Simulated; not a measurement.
# LaBAl2Ru2, revPBE: a self-consistent calculation at fixed positions

Program: an electronic-structure code (development build), plane waves with its own PAW datasets. The cell is strained, with displaced atoms. It was generated, and needn't be a real material.

## Input

Lengths are in Å, energies in eV and positions fractional. Keys for the starting density, mixing and convergence are left out.

```yaml
crystal:
  lattice:
    - [4.103748, 0.015728, -0.040057]
    - [0.015728, 4.077613, -0.00646]
    - [-0.053859, -0.008685, 5.389755]
  atoms:
    - { symbol: La, position: [0.994049, 0.016575, 0.50659] }
    - { symbol: B, position: [0.021696, 0.998332, 0.014391] }
    - { symbol: Al, position: [0.505814, 0.511325, 0.247782] }
    - { symbol: Al, position: [0.499452, 0.4896, 0.753185] }
    - { symbol: Ru, position: [0.007931, 0.499632, 0.007144], spin: 2, spin_axis: [-0.4383, 0.85719, -0.27039] }
    - { symbol: Ru, position: [0.478251, 0.012068, 0.000553], spin: 2, spin_axis: [0.95762, -0.11393, -0.26453] }
kpoints:
  mp_grid: { grid: [5, 5, 4], shift: [0.0, 0.5, 0.0] }
magnetization:
  noncollinear: true
  spin_orbit: false
scf:
  occupations: { method: fermi_dirac }
hamiltonian:
  pseudopotentials: { kind: paw }
  xc: revpbe
basis:
  ecutwfc: 420
```

## Result

- Free energy: -19263.1729 eV per cell, -3210.5288 eV per atom (its zero depends on the PAW datasets)
- Energy extrapolated to zero smearing: -19263.1447 eV per cell
- Valence electrons: 52
- k-points at the start of the run: 51
- Spin: spinor wavefunctions, with every site's spin moment under 0.01 μB

Electrons near each atom are the smooth valence density's integral over a sphere (radii in Å: La 1.40, B 1.15, Al 1.40, Ru 1.40). The spheres may overlap, only waves up to 11 Å⁻¹ are summed, and the values aren't ionic charges.

| Atom | Electrons |
|---|---|
| La 1 | 8.34 |
| B 2 | 3.51 |
| Al 3 | 2.76 |
| Al 4 | 2.73 |
| Ru 5 | 15.79 |
| Ru 6 | 15.84 |

Long-wave Fourier components of the smooth valence density, as its integral over the cell times exp(-iG·r), in electrons:

| h k l | d, Å | Re | Im |
|---|---|---|---|
| 0 0 1 | 5.389 | 21.8 | -0.55 |
| 1 0 0 | 4.103 | 5.66 | -2.27 |
| 0 1 0 | 4.077 | 5.51 | -1.58 |
| 1 0 -1 | 3.296 | -3.05 | -2.00 |
| 0 1 -1 | 3.256 | -3.19 | -0.81 |
| 0 1 1 | 3.247 | -2.94 | 0.16 |
| 1 0 1 | 3.234 | -3.01 | -2.73 |
| 1 1 0 | 2.903 | -12.8 | -0.58 |
| 1 -1 0 | 2.881 | -12.6 | -1.23 |
| 0 0 2 | 2.695 | 21.0 | -1.30 |
| 1 1 -1 | 2.573 | -18.3 | -0.51 |
| 1 -1 -1 | 2.553 | -18.0 | -2.32 |
| 1 1 1 | 2.539 | -18.0 | 0.34 |
| 1 -1 1 | 2.529 | -17.7 | -1.45 |

This state isn't known to be the ground state.
